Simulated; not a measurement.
# Ca2Cu4N6, a composed functional: a self-consistent calculation at fixed positions

Program: an electronic-structure code (development build), plane waves with its own PAW datasets. The cell is a known structure type with other elements put in, at an estimated volume. It was generated, and needn't be a real material.

## Input

Lengths are in Å, energies in eV and positions fractional. Keys for the starting density, mixing and convergence are left out.

```yaml
crystal:
  lattice:
    - [9.856862, 0.0, 0.0]
    - [0.0, 4.112863, 0.0]
    - [0.0, 0.0, 3.472417]
  atoms:
    - { symbol: Ca, position: [0.25, 0.25, 0.3433] }
    - { symbol: Ca, position: [0.75, 0.75, 0.6567] }
    - { symbol: Cu, position: [0.084, 0.75, 0.8466] }
    - { symbol: Cu, position: [0.416, 0.75, 0.8466] }
    - { symbol: Cu, position: [0.584, 0.25, 0.1534] }
    - { symbol: Cu, position: [0.916, 0.25, 0.1534] }
    - { symbol: "N", position: [0.079, 0.25, 0.871] }
    - { symbol: "N", position: [0.421, 0.25, 0.871] }
    - { symbol: "N", position: [0.579, 0.75, 0.129] }
    - { symbol: "N", position: [0.921, 0.75, 0.129] }
    - { symbol: "N", position: [0.25, 0.75, 0.585] }
    - { symbol: "N", position: [0.75, 0.25, 0.415] }
kpoints:
  mp_grid: { grid: [2, 5, 5], shift: [0.5, 0.0, 0.5] }
magnetization:
  spin_polarized: false
scf:
  occupations: { method: fermi_dirac }
  lower_state_search: "off"
hamiltonian:
  pseudopotentials: { kind: paw }
  xc: { exchange: b88, correlation: pbe }
basis:
  ecutwfc: 420
```

## Result

- Free energy: -32481.6093 eV per cell, -2706.8008 eV per atom (its zero depends on the PAW datasets)
- Energy extrapolated to zero smearing: -32481.4246 eV per cell
- Valence electrons: 126
- k-points at the start of the run: 9
- Spin: not polarised

Electrons near each atom are the smooth valence density's integral over a sphere (radii in Å: Ca 1.40, Cu 1.40, N 1.02). The spheres may overlap, only waves up to 11 Å⁻¹ are summed, and the values aren't ionic charges.

| Atom | Electrons |
|---|---|
| Ca 1 | 8.95 |
| Ca 2 | 8.95 |
| Cu 3 | 19.21 |
| Cu 4 | 19.21 |
| Cu 5 | 19.21 |
| Cu 6 | 19.21 |
| N 7 | 4.73 |
| N 8 | 4.73 |
| N 9 | 4.73 |
| N 10 | 4.73 |
| N 11 | 4.82 |
| N 12 | 4.82 |

Long-wave Fourier components of the smooth valence density, as its integral over the cell times exp(-iG·r), in electrons:

| h k l | d, Å | Re | Im |
|---|---|---|---|
| 2 0 0 | 4.928 | 18.5 | 0.00 |
| 1 1 0 | 3.796 | 18.7 | 0.00 |
| 1 -1 0 | 3.796 | -18.7 | 0.00 |
| 0 0 1 | 3.472 | 31.6 | 0.00 |
| 1 0 1 | 3.275 | 23.3 | 0.00 |
| 1 0 -1 | 3.275 | -23.3 | 0.00 |
| 2 0 1 | 2.839 | 32.2 | 0.00 |
| 2 0 -1 | 2.839 | 32.2 | 0.00 |
| 0 1 1 | 2.653 | -47.4 | 0.00 |
| 0 1 -1 | 2.653 | 47.4 | 0.00 |
| 3 1 0 | 2.567 | 45.8 | 0.00 |
| 3 -1 0 | 2.567 | -45.8 | 0.00 |
| 1 1 1 | 2.562 | 11.9 | 0.00 |
| 1 1 -1 | 2.562 | 11.9 | 0.00 |

This state isn't known to be the ground state.
